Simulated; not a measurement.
# Sc2Au2Si2, PBE: a self-consistent calculation at fixed positions

Program: an electronic-structure code (development build), plane waves with its own PAW datasets. The cell is strained, with displaced atoms. It was generated, and needn't be a real material.

## Input

Lengths are in Å, energies in eV and positions fractional. Keys for the starting density, mixing and convergence are left out.

```yaml
crystal:
  lattice:
    - [4.249604, -0.083923, 0.06873]
    - [-2.197482, 3.554373, 0.011501]
    - [0.11101, 0.085541, 6.906213]
  atoms:
    - { symbol: Sc, position: [0.98696, 0.020611, 0.466096] }
    - { symbol: Au, position: [0.645718, 0.307365, 0.240945] }
    - { symbol: Au, position: [0.694111, 0.336701, 0.76218] }
    - { symbol: Sc, position: [0.966415, 0.0441, 0.997485] }
    - { symbol: Si, position: [0.309039, 0.654142, 0.276004] }
    - { symbol: Si, position: [0.336374, 0.657365, 0.720879] }
kpoints:
  mp_grid: { grid: [5, 5, 3], shift: [0.5, 0.0, 0.0] }
magnetization:
  spin_polarized: false
scf:
  occupations: { method: fermi_dirac }
  lower_state_search: "off"
hamiltonian:
  pseudopotentials: { kind: paw }
  xc: pbe
basis:
  ecutwfc: 420
```

## Result

- Free energy: -31845.2811 eV per cell, -5307.5468 eV per atom (its zero depends on the PAW datasets)
- Energy extrapolated to zero smearing: -31845.2385 eV per cell
- Valence electrons: 68
- k-points at the start of the run: 38
- Spin: not polarised

Electrons near each atom are the smooth valence density's integral over a sphere (radii in Å: Sc 1.40, Au 1.40, Si 1.40). The spheres may overlap, only waves up to 11 Å⁻¹ are summed, and the values aren't ionic charges.

| Atom | Electrons |
|---|---|
| Sc 1 | 9.72 |
| Au 2 | 18.28 |
| Au 3 | 18.20 |
| Sc 4 | 9.61 |
| Si 5 | 3.86 |
| Si 6 | 3.71 |

Long-wave Fourier components of the smooth valence density, as the integral over the cell of the density times exp(-iG·r), in electrons:

| h k l | d, Å | Re | Im |
|---|---|---|---|
| 0 0 1 | 6.902 | 1.40 | -1.91 |
| 1 -1 0 | 3.700 | -3.73 | -14.2 |
| 1 0 0 | 3.568 | 0.08 | 22.3 |
| 0 1 0 | 3.509 | 0.63 | -24.0 |
| 0 0 2 | 3.451 | -15.2 | 3.67 |
| 1 -1 1 | 3.282 | -2.00 | -2.37 |
| 1 -1 -1 | 3.241 | -0.57 | 2.33 |
| 1 0 1 | 3.224 | -2.39 | 4.53 |
| 0 1 1 | 3.162 | -1.70 | -6.07 |
| 1 0 -1 | 3.118 | 1.25 | 0.89 |
| 0 1 -1 | 3.095 | 0.61 | 0.52 |
| 1 -1 2 | 2.543 | 21.0 | 20.5 |
| 1 0 2 | 2.533 | 19.1 | -11.7 |
| 1 -1 -2 | 2.505 | 21.3 | 16.3 |

This state isn't known to be the ground state.
